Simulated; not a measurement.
# Na4Ca2Be4, a composed functional: a self-consistent calculation at fixed positions

Program: an electronic-structure code (development build), plane waves with its own PAW datasets. The cell is a known structure type with other elements put in, at an estimated volume. It was generated, and needn't be a real material.

## Input

Lengths are in Å, energies in eV and positions fractional. Keys for the starting density, mixing and convergence are left out.

```yaml
crystal:
  lattice:
    - [4.139933, 0.0, 0.0]
    - [0.0, 4.139933, 0.0]
    - [0.0, 0.0, 10.215954]
  atoms:
    - { symbol: Na, position: [0.25, 0.25, 0.368] }
    - { symbol: Na, position: [0.75, 0.75, 0.632] }
    - { symbol: Ca, position: [0.25, 0.25, 0.749] }
    - { symbol: Ca, position: [0.75, 0.75, 0.251] }
    - { symbol: Be, position: [0.25, 0.25, 0.108] }
    - { symbol: Be, position: [0.75, 0.75, 0.892] }
    - { symbol: Na, position: [0.75, 0.25, 0.0] }
    - { symbol: Na, position: [0.25, 0.75, 0.0] }
    - { symbol: Be, position: [0.75, 0.25, 0.5] }
    - { symbol: Be, position: [0.25, 0.75, 0.5] }
kpoints:
  mp_grid: { grid: [4, 4, 2], shift: [0.0, 0.0, 0.0] }
magnetization:
  spin_polarized: false
scf:
  occupations: { method: fermi_dirac }
  lower_state_search: "off"
hamiltonian:
  pseudopotentials: { kind: paw }
  xc: { exchange: { rpbe: 0.7, b88: 0.3 }, correlation: pbesol }
basis:
  ecutwfc: 420
```

## Result

- Free energy: -9977.0238 eV per cell, -997.7024 eV per atom (its zero depends on the PAW datasets)
- Energy extrapolated to zero smearing: -9976.9055 eV per cell
- Valence electrons: 64
- k-points at the start of the run: 12
- Spin: not polarised

Electrons near each atom are the smooth valence density's integral over a sphere (radii in Å: Na 1.40, Ca 1.40, Be 1.31). The spheres may overlap, only waves up to 11 Å⁻¹ are summed, and the values aren't ionic charges.

| Atom | Electrons |
|---|---|
| Na 1 | 8.66 |
| Na 2 | 8.66 |
| Ca 3 | 8.44 |
| Ca 4 | 8.44 |
| Be 5 | 1.64 |
| Be 6 | 1.64 |
| Na 7 | 8.79 |
| Na 8 | 8.79 |
| Be 9 | 1.52 |
| Be 10 | 1.52 |

Long-wave Fourier components of the smooth valence density, as its integral over the cell times exp(-iG·r), in electrons:

| h k l | d, Å | Re | Im |
|---|---|---|---|
| 0 0 1 | 10.216 | 4.70 | 0.00 |
| 0 0 2 | 5.108 | 2.07 | 0.00 |
| 0 1 1 | 3.837 | 1.39 | 0.00 |
| 0 1 -1 | 3.837 | -1.39 | 0.00 |
| 1 0 1 | 3.837 | 1.39 | 0.00 |
| 1 0 -1 | 3.837 | -1.39 | 0.00 |
| 0 0 3 | 3.405 | 23.1 | 0.00 |
| 0 1 2 | 3.216 | 12.1 | 0.00 |
| 0 1 -2 | 3.216 | -12.1 | 0.00 |
| 1 0 2 | 3.216 | 12.1 | 0.00 |
| 1 0 -2 | 3.216 | -12.1 | 0.00 |
| 1 1 0 | 2.927 | -11.0 | 0.00 |
| 1 -1 0 | 2.927 | 11.0 | 0.00 |
| 1 1 1 | 2.814 | 20.2 | 0.00 |

This state isn't known to be the ground state.
